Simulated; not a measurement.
# Bi2ISeO4, PBEsol: a self-consistent calculation at fixed positions

Program: an electronic-structure code (development build), plane waves with its own PAW datasets. The cell is a known structure type with other elements put in, at an estimated volume. It was generated, and needn't be a real material.

## Input

Lengths are in Å, energies in eV and positions fractional. Keys for the starting density, mixing and convergence are left out.

```yaml
crystal:
  lattice:
    - [3.879461, 0.0, 0.0]
    - [0.0, 3.879461, 0.0]
    - [0.0, 0.0, 9.497274]
  atoms:
    - { symbol: Bi, position: [0.5, 0.5, 0.7409] }
    - { symbol: Bi, position: [0.5, 0.5, 0.2591] }
    - { symbol: I, position: [0.0, 0.0, 0.5] }
    - { symbol: Se, position: [0.0, 0.0, 0.0] }
    - { symbol: O, position: [0.5, 0.0, 0.857] }
    - { symbol: O, position: [0.0, 0.5, 0.857] }
    - { symbol: O, position: [0.5, 0.0, 0.143] }
    - { symbol: O, position: [0.0, 0.5, 0.143] }
kpoints:
  mp_grid: { grid: [5, 5, 2], shift: [0.5, 0.5, 0.0] }
magnetization:
  spin_polarized: false
scf:
  occupations: { method: fermi_dirac, width: 0.0102 }
  lower_state_search: "off"
hamiltonian:
  pseudopotentials: { kind: paw }
  xc: pbesol
basis:
  ecutwfc: 420
```

## Result

- Free energy: -39578.8700 eV per cell, -4947.3587 eV per atom (its zero depends on the PAW datasets)
- Energy extrapolated to zero smearing: -39578.8694 eV per cell
- Valence electrons: 87
- k-points at the start of the run: 12
- Spin: not polarised

Electrons near each atom are the smooth valence density's integral over a sphere (radii in Å: Bi 1.40, I 1.40, Se 1.40, O 0.95). The spheres may overlap, only waves up to 11 Å⁻¹ are summed, and the values aren't ionic charges.

| Atom | Electrons |
|---|---|
| Bi 1 | 12.78 |
| Bi 2 | 12.78 |
| I 3 | 15.11 |
| Se 4 | 14.47 |
| O 5 | 5.56 |
| O 6 | 5.56 |
| O 7 | 5.56 |
| O 8 | 5.56 |

Long-wave Fourier components of the smooth valence density, as its integral over the cell times exp(-iG·r), in electrons:

| h k l | d, Å | Re | Im |
|---|---|---|---|
| 0 0 1 | 9.497 | 12.1 | 0.00 |
| 0 0 2 | 4.749 | -0.09 | 0.00 |
| 0 1 0 | 3.880 | 4.90 | 0.00 |
| 1 0 0 | 3.880 | 4.90 | 0.00 |
| 0 1 1 | 3.591 | 1.31 | 0.00 |
| 0 1 -1 | 3.591 | 1.31 | 0.00 |
| 1 0 1 | 3.591 | 1.31 | 0.00 |
| 1 0 -1 | 3.591 | 1.31 | 0.00 |
| 0 0 3 | 3.166 | -13.2 | 0.00 |
| 0 1 2 | 3.004 | 36.4 | 0.00 |
| 0 1 -2 | 3.004 | 36.4 | 0.00 |
| 1 0 2 | 3.004 | 36.4 | 0.00 |
| 1 0 -2 | 3.004 | 36.4 | 0.00 |
| 1 1 0 | 2.743 | 16.8 | 0.00 |

This state isn't known to be the ground state.
